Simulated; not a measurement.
# H7Pt2Na4, PBE: a self-consistent calculation at fixed positions

Program: an electronic-structure code (development build), plane waves with its own PAW datasets. The cell is a crystal's, with a point defect. It was generated, and needn't be a real material.

## Input

Lengths are in Å, energies in eV and positions fractional. Keys for the starting density, mixing and convergence are left out.

```yaml
crystal:
  lattice:
    - [-5.362703, -0.092065, 6.286617]
    - [2.605958, -2.546809, 3.120554]
    - [2.648429, 2.539686, 3.082119]
  atoms:
    - { symbol: H, position: [0.396646, 0.347914, 0.878995] }
    - { symbol: H, position: [0.909836, 0.866869, 0.333234] }
    - { symbol: H, position: [0.085491, 0.628945, 0.145588] }
    - { symbol: H, position: [0.105848, 0.087682, 0.696695] }
    - { symbol: H, position: [0.610136, 0.594023, 0.167343] }
    - { symbol: H, position: [0.39891, 0.809316, 0.392618] }
    - { symbol: H, position: [0.892917, 0.305897, 0.904001] }
    - { symbol: Pt, position: [0.999091, 0.025846, 0.994113] }
    - { symbol: Pt, position: [0.501998, 0.507091, 0.51381] }
    - { symbol: Na, position: [0.135361, 0.618665, 0.590457] }
    - { symbol: Na, position: [0.635933, 0.12875, 0.125152] }
    - { symbol: Na, position: [0.392978, 0.880693, 0.862898] }
    - { symbol: Na, position: [0.905311, 0.352007, 0.345644] }
kpoints:
  mp_grid: { grid: [3, 4, 4], shift: [0.0, 0.5, 0.0] }
magnetization:
  spin_polarized: false
scf:
  occupations: { method: fermi_dirac, width: 0.0253 }
hamiltonian:
  pseudopotentials: { kind: paw }
  xc: pbe
total_charge: 2
basis:
  ecutwfc: 420
```

## Result

- Free energy: -31113.4830 eV per cell, -2393.3448 eV per atom (its zero depends on the PAW datasets)
- Energy extrapolated to zero smearing: -31113.4729 eV per cell
- Valence electrons: 77
- k-points at the start of the run: 24
- Spin: not polarised

Electrons near each atom are the smooth valence density's integral over a sphere (radii in Å: H 0.66, Pt 1.40, Na 1.40). The spheres may overlap, only waves up to 11 Å⁻¹ are summed, and the values aren't ionic charges.

| Atom | Electrons |
|---|---|
| H 1 | 0.65 |
| H 2 | 0.72 |
| H 3 | 0.63 |
| H 4 | 0.78 |
| H 5 | 0.67 |
| H 6 | 0.77 |
| H 7 | 0.88 |
| Pt 8 | 17.49 |
| Pt 9 | 17.11 |
| Na 10 | 8.29 |
| Na 11 | 8.26 |
| Na 12 | 8.26 |
| Na 13 | 8.35 |

Long-wave Fourier components of the smooth valence density, as its integral over the cell times exp(-iG·r), in electrons:

| h k l | d, Å | Re | Im |
|---|---|---|---|
| 1 0 0 | 8.154 | 1.36 | -0.74 |
| 0 0 1 | 4.300 | 0.69 | -0.92 |
| 0 1 0 | 4.291 | -0.16 | -2.17 |
| 2 0 0 | 4.077 | 31.2 | 0.15 |
| 0 1 1 | 4.011 | 26.7 | -4.40 |
| 1 1 0 | 3.973 | 26.8 | -3.50 |
| 1 0 1 | 3.914 | 26.2 | -0.07 |
| 1 1 1 | 3.854 | 1.26 | -1.58 |
| 1 0 -1 | 3.702 | -3.24 | 7.09 |
| 1 -1 0 | 3.643 | -1.75 | 6.72 |
| 1 -1 -1 | 3.390 | -1.44 | -3.37 |
| 2 1 0 | 3.124 | 0.41 | 0.39 |
| 2 1 1 | 3.122 | 0.07 | -0.96 |
| 2 0 1 | 3.063 | -1.56 | 1.94 |

This state isn't known to be the ground state.
